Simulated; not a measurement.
# Mo4P4, r2SCAN: a self-consistent calculation at fixed positions

Program: an electronic-structure code (development build), plane waves with its own PAW datasets. The cell is a known structure type with other elements put in, then strained and with its atoms displaced. It was generated, and needn't be a real material.

## Input

Lengths are in Å, energies in eV and positions fractional. Keys for the starting density, mixing and convergence are left out.

```yaml
crystal:
  lattice:
    - [6.205053, -0.044719, 0.026093]
    - [-0.040398, 5.51385, 0.058148]
    - [0.013749, 0.033918, 3.278276]
  atoms:
    - { symbol: Mo, position: [0.160792, 0.998688, 0.240734] }
    - { symbol: Mo, position: [0.842454, 0.999107, 0.751458] }
    - { symbol: Mo, position: [0.651888, 0.507179, 0.737074] }
    - { symbol: Mo, position: [0.337734, 0.494125, 0.244269] }
    - { symbol: P, position: [0.628764, 0.1979, 0.245763] }
    - { symbol: P, position: [0.371345, 0.797643, 0.756758] }
    - { symbol: P, position: [0.125096, 0.304718, 0.736603] }
    - { symbol: P, position: [0.870471, 0.683417, 0.251918] }
kpoints:
  mp_grid: { grid: [3, 3, 6], shift: [0.0, 0.0, 0.5] }
magnetization:
  spin_polarized: false
scf:
  occupations: { method: fermi_dirac }
  lower_state_search: "off"
hamiltonian:
  pseudopotentials: { kind: paw }
  xc: r2scan
basis:
  ecutwfc: 500
```

## Result

- Free energy: -22907.9829 eV per cell, -2863.4979 eV per atom (its zero depends on the PAW datasets)
- Energy extrapolated to zero smearing: -22907.9216 eV per cell
- Valence electrons: 76
- k-points at the start of the run: 27
- Spin: not polarised

Electrons near each atom are the smooth valence density's integral over a sphere (radii in Å: Mo 1.40, P 1.39). The spheres may overlap, only waves up to 11 Å⁻¹ are summed, and the values aren't ionic charges.

| Atom | Electrons |
|---|---|
| Mo 1 | 13.29 |
| Mo 2 | 13.27 |
| Mo 3 | 13.42 |
| Mo 4 | 13.40 |
| P 5 | 5.25 |
| P 6 | 5.35 |
| P 7 | 5.36 |
| P 8 | 5.29 |

Long-wave Fourier components of the smooth valence density, as the integral over the cell of the density times exp(-iG·r), in electrons:

| h k l | d, Å | Re | Im |
|---|---|---|---|
| 1 0 0 | 6.204 | -0.21 | -0.49 |
| 0 1 0 | 5.513 | -0.46 | 0.18 |
| 1 -1 0 | 4.151 | 19.8 | 0.27 |
| 1 1 0 | 4.091 | 18.6 | 0.01 |
| 0 0 1 | 3.278 | 0.13 | 0.00 |
| 2 0 0 | 3.102 | -13.2 | -0.28 |
| 1 0 1 | 2.909 | -20.0 | -1.22 |
| 1 0 -1 | 2.888 | 20.4 | -0.75 |
| 0 1 1 | 2.844 | 0.28 | 0.20 |
| 0 1 -1 | 2.792 | 1.56 | 0.01 |
| 0 2 0 | 2.756 | 23.5 | -0.18 |
| 2 -1 0 | 2.721 | 4.40 | 0.43 |
| 2 1 0 | 2.687 | -4.88 | 0.23 |
| 1 -1 -1 | 2.585 | 3.60 | -0.36 |

This state isn't known to be the ground state.
